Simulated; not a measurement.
# FeO3Ba, a composed functional: a self-consistent calculation at fixed positions

Program: an electronic-structure code (development build), plane waves with its own PAW datasets. The cell is strained, with displaced atoms. It was generated, and needn't be a real material.

## Input

Lengths are in Å, energies in eV and positions fractional. Keys for the starting density, mixing and convergence are left out.

```yaml
crystal:
  lattice:
    - [4.036266, 0.034677, 0.026141]
    - [0.034677, 4.166466, 0.130473]
    - [0.026141, 0.130473, 4.094809]
  atoms:
    - { symbol: Fe, position: [0.472427, 0.499511, 0.492308] }
    - { symbol: O, position: [0.491067, 0.534295, 0.008261] }
    - { symbol: O, position: [0.004647, 0.513629, 0.516902] }
    - { symbol: O, position: [0.504815, 0.989388, 0.503124] }
    - { symbol: Ba, position: [0.006504, 0.003418, 0.989366] }
kpoints:
  mp_grid: { grid: [3, 3, 3], shift: [0, 0, 0] }
magnetization:
  spin_polarized: false
scf:
  occupations: { method: cold, width: 0.0247 }
hamiltonian:
  pseudopotentials: { kind: paw }
  xc:
    exchange: pbe
    correlation: pbe
    exx: { coeff: 0.118, omega: 0.179 }
basis:
  ecutwfc: 420
```

## Result

The hybrid ran on the mesh above. Its free energy and density were then corrected to a 5×4×5 mesh, by adding the change that a PBE run showed between the two meshes.

- Free energy: -12132.9099 eV per cell, -2426.5820 eV per atom (its zero depends on the PAW datasets)
- Valence electrons: 44
- k-points at the start of the run: 14
- Spin: not polarised

Electrons near each atom are the smooth valence density's integral over a sphere (radii in Å: Fe 1.40, O 0.95, Ba 1.40). The spheres may overlap, only waves up to 11 Å⁻¹ are summed, and the values aren't ionic charges.

| Atom | Electrons |
|---|---|
| Fe 1 | 15.82 |
| O 2 | 5.56 |
| O 3 | 5.58 |
| O 4 | 5.55 |
| Ba 5 | 7.37 |

Long-wave Fourier components of the smooth valence density, as the integral over the cell of the density times exp(-iG·r), in electrons:

| h k l | d, Å | Re | Im |
|---|---|---|---|
| 0 1 0 | 4.160 | -12.5 | 1.77 |
| 0 0 1 | 4.088 | -12.7 | 0.11 |
| 1 0 0 | 4.036 | -12.5 | -2.73 |
| 0 1 1 | 3.012 | 10.2 | 0.88 |
| 1 1 0 | 2.920 | 9.63 | 1.41 |
| 1 0 1 | 2.890 | 9.58 | 2.90 |
| 1 -1 0 | 2.873 | 9.46 | 3.18 |
| 1 0 -1 | 2.855 | 9.57 | 0.18 |
| 0 1 -1 | 2.828 | 9.67 | -0.35 |
| 1 1 1 | 2.438 | 3.69 | -3.83 |
| 1 -1 -1 | 2.390 | 3.21 | 0.13 |
| 1 1 -1 | 2.319 | 3.12 | -1.68 |
| 1 -1 1 | 2.313 | 3.21 | -1.83 |
| 0 2 0 | 2.080 | 18.8 | -1.41 |

This state isn't known to be the ground state. Spin polarisation was switched off, and a magnetic state may lie much lower.
